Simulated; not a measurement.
# Pd2NdSi2, PBE: a self-consistent calculation at fixed positions

Program: an electronic-structure code (development build), plane waves with its own PAW datasets. The cell is strained, with displaced atoms. It was generated, and needn't be a real material.

## Input

Lengths are in Å, energies in eV and positions fractional. Keys for the starting density, mixing and convergence are left out.

```yaml
crystal:
  lattice:
    - [-0.057726, 4.145263, -0.080014]
    - [4.079464, -0.057726, -0.146882]
    - [2.183699, 2.137918, -5.103838]
  atoms:
    - { symbol: Pd, position: [0.737004, 0.252268, 0.498173] }
    - { symbol: Pd, position: [0.235623, 0.76895, 0.503405] }
    - { symbol: Nd, position: [0.012857, 0.998364, 0.00026] }
    - { symbol: Si, position: [0.377091, 0.372388, 0.254622] }
    - { symbol: Si, position: [0.611644, 0.630102, 0.749425] }
kpoints:
  mp_grid: { grid: [5, 5, 4], shift: [0.5, 0.5, 0.0] }
magnetization:
  spin_polarized: false
scf:
  occupations: { method: fermi_dirac }
  lower_state_search: "off"
hamiltonian:
  pseudopotentials: { kind: paw }
  xc: pbe
basis:
  ecutwfc: 420
```

## Result

- Free energy: -22550.7722 eV per cell, -4510.1544 eV per atom (its zero depends on the PAW datasets)
- Energy extrapolated to zero smearing: -22550.4650 eV per cell
- Valence electrons: 58
- k-points at the start of the run: 51
- Spin: not polarised

Electrons near each atom are the smooth valence density's integral over a sphere (radii in Å: Pd 1.40, Nd 1.40, Si 1.40). The spheres may overlap, only waves up to 11 Å⁻¹ are summed, and the values aren't ionic charges.

| Atom | Electrons |
|---|---|
| Pd 1 | 17.70 |
| Pd 2 | 17.71 |
| Nd 3 | 11.56 |
| Si 4 | 3.85 |
| Si 5 | 3.81 |

Long-wave Fourier components of the smooth valence density, as its integral over the cell times exp(-iG·r), in electrons:

| h k l | d, Å | Re | Im |
|---|---|---|---|
| 0 0 1 | 4.978 | -20.2 | 0.14 |
| 1 0 1 | 3.879 | 6.38 | -0.75 |
| 0 1 1 | 3.866 | 3.97 | 0.27 |
| 1 0 0 | 3.771 | 5.76 | -0.78 |
| 0 1 0 | 3.677 | 7.19 | 0.01 |
| 1 -1 0 | 2.948 | -14.3 | -4.00 |
| 1 1 1 | 2.860 | -14.5 | -0.73 |
| 0 1 2 | 2.667 | 8.36 | -0.13 |
| 1 0 2 | 2.642 | 5.91 | -0.50 |
| 1 1 2 | 2.568 | 25.2 | -0.19 |
| 1 -1 -1 | 2.563 | 25.1 | 2.72 |
| 1 0 -1 | 2.541 | 5.45 | -0.41 |
| 1 -1 1 | 2.511 | 24.4 | 2.46 |
| 0 0 2 | 2.489 | 23.3 | -0.17 |

This state isn't known to be the ground state.
